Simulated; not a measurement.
# Sc2Ge2Au2, PBE: a self-consistent calculation at fixed positions

Program: an electronic-structure code (development build), plane waves with its own PAW datasets. The cell is disordered. It was generated, and needn't be a real material.

## Input

Lengths are in Å, energies in eV and positions fractional. Keys for the starting density, mixing and convergence are left out.

```yaml
crystal:
  lattice:
    - [4.494603, -0.433947, -0.55471]
    - [-0.123347, 5.87772, -0.250487]
    - [-1.193302, -0.006446, 4.596577]
  atoms:
    - { symbol: Sc, position: [0.577925, 0.772649, 0.424266] }
    - { symbol: Sc, position: [0.654701, 0.272168, 0.63794] }
    - { symbol: Ge, position: [0.213418, 0.779712, 0.792125] }
    - { symbol: Ge, position: [0.089043, 0.048935, 0.210068] }
    - { symbol: Au, position: [0.996903, 0.49338, 0.320293] }
    - { symbol: Au, position: [0.314756, 0.383855, 0.994931] }
kpoints:
  mp_grid: { grid: [4, 3, 4], shift: [0.5, 0.0, 0.5] }
magnetization:
  spin_polarized: false
scf:
  occupations: { method: fermi_dirac }
  lower_state_search: "off"
hamiltonian:
  pseudopotentials: { kind: paw }
  xc: pbe
basis:
  ecutwfc: 420
```

## Result

- Free energy: -39161.5382 eV per cell, -6526.9230 eV per atom (its zero depends on the PAW datasets)
- Energy extrapolated to zero smearing: -39161.4641 eV per cell
- Valence electrons: 88
- k-points at the start of the run: 24
- Spin: not polarised

Electrons near each atom are the smooth valence density's integral over a sphere (radii in Å: Sc 1.40, Ge 1.40, Au 1.40). The spheres may overlap, only waves up to 11 Å⁻¹ are summed, and the values aren't ionic charges.

| Atom | Electrons |
|---|---|
| Sc 1 | 9.65 |
| Sc 2 | 9.55 |
| Ge 3 | 13.03 |
| Ge 4 | 12.95 |
| Au 5 | 18.06 |
| Au 6 | 18.13 |

Long-wave Fourier components of the smooth valence density, as the integral over the cell of the density times exp(-iG·r), in electrons:

| h k l | d, Å | Re | Im |
|---|---|---|---|
| 0 1 0 | 5.827 | -14.6 | -3.21 |
| 0 0 1 | 4.404 | 1.92 | -10.7 |
| 1 0 0 | 4.196 | 9.46 | -19.9 |
| 1 0 -1 | 3.834 | -2.12 | -4.78 |
| 0 1 -1 | 3.665 | 3.13 | -11.4 |
| 1 -1 0 | 3.644 | -3.62 | 0.89 |
| 0 1 1 | 3.379 | -6.03 | -5.64 |
| 1 -1 -1 | 3.278 | 10.1 | 12.4 |
| 1 1 0 | 3.207 | 2.21 | 1.28 |
| 1 1 -1 | 3.133 | 18.6 | -7.45 |
| 0 2 0 | 2.914 | -0.28 | 13.7 |
| 1 0 1 | 2.593 | 2.32 | -32.4 |
| 1 -2 0 | 2.559 | 13.7 | 5.31 |
| 0 2 -1 | 2.530 | 12.5 | 31.7 |

This state isn't known to be the ground state.
